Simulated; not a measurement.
# S2O8Zn2, a composed functional: a self-consistent calculation at fixed positions

Program: an electronic-structure code (development build), plane waves with its own PAW datasets. The cell is a slab in vacuum. It was generated, and needn't be a real material.

## Input

Lengths are in Å, energies in eV and positions fractional. Keys for the starting density, mixing and convergence are left out.

```yaml
crystal:
  lattice:
    - [4.960419, 0.0, 0.0]
    - [-0.060395, -6.801154, 0.0]
    - [0.0, 0.0, 16.162257]
  atoms:
    - { symbol: S, position: [0.20759, 0.75339, 0.088843] }
    - { symbol: S, position: [0.634491, 0.247807, 0.009434] }
    - { symbol: O, position: [0.060353, 0.945056, 0.115719] }
    - { symbol: O, position: [0.335508, 0.444775, 0.247894] }
    - { symbol: O, position: [0.346001, 0.062784, 0.250434] }
    - { symbol: O, position: [0.060812, 0.564286, 0.118843] }
    - { symbol: Zn, position: [0.704262, 0.002516, 0.183921] }
    - { symbol: Zn, position: [0.699137, 0.500252, 0.182224] }
    - { symbol: O, position: [0.511663, 0.747731, 0.123483] }
    - { symbol: O, position: [0.883161, 0.25154, 0.241598] }
    - { symbol: O, position: [0.603629, 0.25115, 0.109004] }
    - { symbol: O, position: [0.800172, 0.751337, 0.258846] }
kpoints:
  mp_grid: { grid: [4, 3, 1], shift: [0.0, 0.0, 0.0] }
magnetization:
  spin_polarized: false
scf:
  occupations: { method: fermi_dirac }
  lower_state_search: "off"
hamiltonian:
  pseudopotentials: { kind: paw }
  xc: { exchange: { b88: 0.36, slater: 0.64 }, correlation: pbe }
basis:
  ecutwfc: 420
```

## Result

- Free energy: -12668.7189 eV per cell, -1055.7266 eV per atom (its zero depends on the PAW datasets)
- Energy extrapolated to zero smearing: -12668.4086 eV per cell
- Valence electrons: 84
- k-points at the start of the run: 7
- Spin: not polarised

Electrons near each atom are the smooth valence density's integral over a sphere (radii in Å: S 1.32, O 0.95, Zn 1.40). The spheres may overlap, only waves up to 11 Å⁻¹ are summed, and the values aren't ionic charges.

| Atom | Electrons |
|---|---|
| S 1 | 7.50 |
| S 2 | 5.52 |
| O 3 | 5.71 |
| O 4 | 5.12 |
| O 5 | 5.13 |
| O 6 | 5.72 |
| Zn 7 | 11.29 |
| Zn 8 | 11.31 |
| O 9 | 5.69 |
| O 10 | 5.23 |
| O 11 | 5.62 |
| O 12 | 5.25 |

Long-wave Fourier components of the smooth valence density, as its integral over the cell times exp(-iG·r), in electrons:

| h k l | d, Å | Re | Im |
|---|---|---|---|
| 0 0 1 | 16.162 | 37.8 | -64.7 |
| 0 0 2 | 8.081 | -28.1 | -44.7 |
| 0 1 0 | 6.801 | 0.07 | -0.17 |
| 0 1 1 | 6.269 | 1.15 | 1.30 |
| 0 1 -1 | 6.269 | -1.09 | 1.15 |
| 0 0 3 | 5.387 | -28.5 | 5.19 |
| 0 1 2 | 5.204 | 6.24 | 1.19 |
| 0 1 -2 | 5.204 | -5.76 | 0.70 |
| 1 0 0 | 4.960 | -7.44 | 17.8 |
| 1 0 1 | 4.742 | 11.0 | 12.2 |
| 1 0 -1 | 4.742 | -18.8 | 2.39 |
| 1 0 2 | 4.227 | 12.2 | -7.30 |
| 1 0 -2 | 4.227 | -8.29 | -13.6 |
| 0 1 3 | 4.223 | 9.44 | -5.63 |

This state isn't known to be the ground state.
